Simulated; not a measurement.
# Sc, a composed functional: a self-consistent calculation at fixed positions

Program: an electronic-structure code (development build), plane waves with its own PAW datasets. The cell matches entry 1534875 of the Crystallography Open Database, at 1.015 times its volume per atom.

## Input

Lengths are in Å, energies in eV and positions fractional. Keys for the starting density, mixing and convergence are left out.

```yaml
crystal:
  lattice:
    - [0.0, 2.271068, 2.271068]
    - [2.271068, 0.0, 2.271068]
    - [2.271068, 2.271068, 0.0]
  atoms:
    - { symbol: Sc, position: [0.0, 0.0, 0.0] }
kpoints:
  mp_grid: { grid: [7, 7, 7], shift: [0.0, 0.0, 0.0] }
magnetization:
  spin_polarized: false
scf:
  occupations: { method: cold, width: 0.1915 }
  lower_state_search: "off"
hamiltonian:
  pseudopotentials: { kind: paw }
  xc: { exchange: { rpw86: 0.76, rpbe: 0.24 }, correlation: pbesol }
basis:
  ecutwfc: 420
```

## Result

- Free energy: -2155.4919 eV per cell, -2155.4919 eV per atom (its zero depends on the PAW datasets)
- Energy extrapolated to zero smearing: -2155.4923 eV per cell
- Valence electrons: 11
- k-points at the start of the run: 20
- Spin: not polarised

Electrons near each atom are the smooth valence density's integral over a sphere (radii in Å: Sc 1.40). The spheres may overlap, only waves up to 11 Å⁻¹ are summed, and the values aren't ionic charges.

| Atom | Electrons |
|---|---|
| Sc 1 | 9.57 |

Long-wave Fourier components of the smooth valence density, as its integral over the cell times exp(-iG·r), in electrons:

| h k l | d, Å | Re | Im |
|---|---|---|---|
| 0 0 1 | 2.622 | 5.56 | 0.00 |
| 0 1 0 | 2.622 | 5.56 | 0.00 |
| 1 0 0 | 2.622 | 5.56 | 0.00 |
| 1 1 1 | 2.622 | 5.56 | 0.00 |
| 0 1 1 | 2.271 | 4.84 | 0.00 |
| 1 0 1 | 2.271 | 4.84 | 0.00 |
| 1 1 0 | 2.271 | 4.84 | 0.00 |
| 0 1 -1 | 1.606 | 2.85 | 0.00 |
| 1 0 -1 | 1.606 | 2.85 | 0.00 |
| 1 1 2 | 1.606 | 2.85 | 0.00 |
| 1 -1 0 | 1.606 | 2.85 | 0.00 |
| 1 2 1 | 1.606 | 2.85 | 0.00 |
| 2 1 1 | 1.606 | 2.85 | 0.00 |
| 0 1 2 | 1.369 | 1.86 | 0.00 |

This state isn't known to be the ground state.
